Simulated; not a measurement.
# F2Pb2, PBE: a self-consistent calculation at fixed positions

Program: an electronic-structure code (development build), plane waves with its own PAW datasets. The cell is a known structure type with other elements put in, at an estimated volume. It was generated, and needn't be a real material.

## Input

Lengths are in Å, energies in eV and positions fractional. Keys for the starting density, mixing and convergence are left out.

```yaml
crystal:
  lattice:
    - [4.720917, 0.0, 0.0]
    - [-2.360459, 4.088438, 0.0]
    - [0.0, 0.0, 6.656124]
  atoms:
    - { symbol: F, position: [0.3333, 0.6667, 0.075] }
    - { symbol: F, position: [0.6667, 0.3333, 0.925] }
    - { symbol: Pb, position: [0.3333, 0.6667, 0.337963] }
    - { symbol: Pb, position: [0.6667, 0.3333, 0.662037] }
kpoints:
  mp_grid: { grid: [5, 5, 3], shift: [0.0, 0.0, 0.0] }
magnetization:
  spin_polarized: false
scf:
  occupations: { method: fermi_dirac }
  lower_state_search: "off"
hamiltonian:
  pseudopotentials: { kind: paw }
  xc: pbe
basis:
  ecutwfc: 420
```

## Result

- Free energy: -25424.8733 eV per cell, -6356.2183 eV per atom (its zero depends on the PAW datasets)
- Energy extrapolated to zero smearing: -25424.8373 eV per cell
- Valence electrons: 42
- k-points at the start of the run: 24
- Spin: not polarised

Electrons near each atom are the smooth valence density's integral over a sphere (radii in Å: F 0.96, Pb 1.40). The spheres may overlap, only waves up to 11 Å⁻¹ are summed, and the values aren't ionic charges.

| Atom | Electrons |
|---|---|
| F 1 | 6.86 |
| F 2 | 6.86 |
| Pb 3 | 12.52 |
| Pb 4 | 12.52 |

Long-wave Fourier components of the smooth valence density, as its integral over the cell times exp(-iG·r), in electrons:

| h k l | d, Å | Re | Im |
|---|---|---|---|
| 0 0 1 | 6.656 | -0.69 | 0.00 |
| 0 1 0 | 4.088 | -15.7 | 0.00 |
| 1 0 0 | 4.088 | -15.7 | 0.00 |
| 1 -1 0 | 4.088 | -15.8 | 0.00 |
| 0 1 1 | 3.484 | 16.4 | 0.00 |
| 0 1 -1 | 3.484 | -17.8 | 0.00 |
| 1 0 1 | 3.484 | -17.8 | 0.00 |
| 1 0 -1 | 3.484 | 16.4 | 0.00 |
| 1 -1 1 | 3.484 | 16.4 | 0.00 |
| 1 -1 -1 | 3.484 | -17.8 | 0.00 |
| 0 0 2 | 3.328 | 0.08 | 0.00 |
| 0 1 2 | 2.581 | -3.03 | 0.00 |
| 0 1 -2 | 2.581 | 2.58 | 0.00 |
| 1 0 2 | 2.581 | 2.58 | 0.00 |

This state isn't known to be the ground state.
